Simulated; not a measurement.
# O6Y, a composed functional: a self-consistent calculation at fixed positions

Program: an electronic-structure code (development build), plane waves with its own PAW datasets. The system is an isolated atom, molecule or cluster in a periodic box.

## Input

Lengths are in Å, energies in eV and positions fractional. Keys for the starting density, mixing and convergence are left out.

```yaml
crystal:
  lattice:
    - [14.476253, 0.0, 0.0]
    - [0.0, 14.423354, 0.0]
    - [0.0, 0.0, 14.362332]
  atoms:
    - { symbol: O, position: [0.451478174, 0.625030686, 0.455884226] }
    - { symbol: "Y", position: [0.498524933, 0.50090942, 0.499516104] }
    - { symbol: O, position: [0.534414163, 0.559104543, 0.623437552] }
    - { symbol: O, position: [0.626400896, 0.528273671, 0.445642076] }
    - { symbol: O, position: [0.373599104, 0.470003434, 0.551984795] }
    - { symbol: O, position: [0.462568655, 0.442442885, 0.376562448] }
    - { symbol: O, position: [0.545598635, 0.374969314, 0.542106516] }
kpoints:
  mp_grid: { grid: [1, 1, 1], shift: [0.0, 0.0, 0.0] }
magnetization:
  spin_polarized: false
scf:
  occupations: { method: fermi_dirac }
  lower_state_search: "off"
hamiltonian:
  pseudopotentials: { kind: paw }
  xc:
    exchange: { pbe: { weight: 1.0, kappa: 0.644, mu: 0.2206 } }
    correlation: pbesol
total_charge: 1
basis:
  ecutwfc: 420
```

## Result

- Free energy: -7225.7862 eV per cell, -1032.2552 eV per atom (its zero depends on the PAW datasets)
- Energy extrapolated to zero smearing: -7225.4028 eV per cell
- Valence electrons: 46
- k-points at the start of the run: 1
- Spin: not polarised

Electrons near each atom are the smooth valence density's integral over a sphere (radii in Å: O 0.95, Y 1.40). The spheres may overlap, only waves up to 11 Å⁻¹ are summed, and the values aren't ionic charges.

| Atom | Electrons |
|---|---|
| O 1 | 5.17 |
| Y 2 | 9.96 |
| O 3 | 5.16 |
| O 4 | 5.15 |
| O 5 | 5.17 |
| O 6 | 5.16 |
| O 7 | 5.16 |

Long-wave Fourier components of the smooth valence density, as its integral over the cell times exp(-iG·r), in electrons:

| h k l | d, Å | Re | Im |
|---|---|---|---|
| 1 0 0 | 14.476 | -40.8 | -0.31 |
| 0 1 0 | 14.423 | -40.7 | 0.05 |
| 0 0 1 | 14.362 | -40.7 | -0.18 |
| 1 1 0 | 10.217 | 35.9 | 0.21 |
| 1 -1 0 | 10.217 | 36.0 | 0.31 |
| 1 0 1 | 10.196 | 36.0 | 0.41 |
| 1 0 -1 | 10.196 | 36.0 | 0.15 |
| 0 1 1 | 10.177 | 35.9 | 0.16 |
| 0 1 -1 | 10.177 | 35.9 | -0.19 |
| 1 1 1 | 8.326 | -31.8 | -0.36 |
| 1 1 -1 | 8.326 | -31.7 | -0.08 |
| 1 -1 1 | 8.326 | -31.9 | -0.36 |
| 1 -1 -1 | 8.326 | -30.8 | -0.15 |
| 2 0 0 | 7.238 | 28.2 | 0.54 |

This state isn't known to be the ground state.
